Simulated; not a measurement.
# Zn3Gd3Pd3, PBE: a self-consistent calculation at fixed positions

Program: an electronic-structure code (development build), plane waves with its own PAW datasets. The cell is a known structure type with other elements put in, then strained and with its atoms displaced. It was generated, and needn't be a real material.

## Input

Lengths are in Å, energies in eV and positions fractional. Keys for the starting density, mixing and convergence are left out.

```yaml
crystal:
  lattice:
    - [7.195536, 0.001096, 0.006819]
    - [-3.596819, 6.225413, -0.001734]
    - [0.003779, 0.001072, 3.983301]
  atoms:
    - { symbol: Zn, position: [0.751378, 0.028429, 0.492733] }
    - { symbol: Zn, position: [0.195127, 0.232429, 0.457213] }
    - { symbol: Zn, position: [0.00525, 0.728574, 0.554143] }
    - { symbol: Gd, position: [0.405308, 0.973457, 0.011765] }
    - { symbol: Gd, position: [0.5698, 0.587004, 0.940509] }
    - { symbol: Gd, position: [0.994181, 0.43243, 0.03114] }
    - { symbol: Pd, position: [0.000861, 0.989525, 0.960072] }
    - { symbol: Pd, position: [0.309885, 0.668763, 0.497284] }
    - { symbol: Pd, position: [0.640041, 0.313596, 0.546603] }
kpoints:
  mp_grid: { grid: [3, 3, 5], shift: [0.0, 0.5, 0.5] }
magnetization:
  spin_polarized: false
scf:
  occupations: { method: fermi_dirac }
  lower_state_search: "off"
hamiltonian:
  pseudopotentials: { kind: paw }
  xc: pbe
basis:
  ecutwfc: 420
```

## Result

- Free energy: -58856.6544 eV per cell, -6539.6283 eV per atom (its zero depends on the PAW datasets)
- Energy extrapolated to zero smearing: -58855.3875 eV per cell
- Valence electrons: 144
- k-points at the start of the run: 23
- Spin: not polarised

Electrons near each atom are the smooth valence density's integral over a sphere (radii in Å: Zn 1.40, Gd 1.40, Pd 1.40). The spheres may overlap, only waves up to 11 Å⁻¹ are summed, and the values aren't ionic charges.

| Atom | Electrons |
|---|---|
| Zn 1 | 11.29 |
| Zn 2 | 11.29 |
| Zn 3 | 11.45 |
| Gd 4 | 15.97 |
| Gd 5 | 15.89 |
| Gd 6 | 15.95 |
| Pd 7 | 17.38 |
| Pd 8 | 17.53 |
| Pd 9 | 17.40 |

Long-wave Fourier components of the smooth valence density, as its integral over the cell times exp(-iG·r), in electrons:

| h k l | d, Å | Re | Im |
|---|---|---|---|
| 1 0 0 | 6.231 | 3.25 | -3.93 |
| 1 -1 0 | 6.229 | -7.68 | 0.65 |
| 0 1 0 | 6.226 | 0.35 | 2.55 |
| 0 0 1 | 3.983 | -4.40 | 8.76 |
| 2 -1 0 | 3.598 | 16.3 | 5.83 |
| 1 1 0 | 3.596 | 18.5 | -3.17 |
| 1 -2 0 | 3.595 | 13.2 | 0.83 |
| 1 0 1 | 3.359 | -1.59 | -1.92 |
| 1 -1 1 | 3.358 | 17.8 | 4.09 |
| 0 1 1 | 3.356 | 1.44 | 3.94 |
| 0 1 -1 | 3.354 | 11.5 | 7.20 |
| 1 -1 -1 | 3.354 | 2.55 | -7.63 |
| 1 0 -1 | 3.353 | 12.2 | 2.59 |
| 2 0 0 | 3.115 | 16.2 | -7.10 |

This state isn't known to be the ground state.
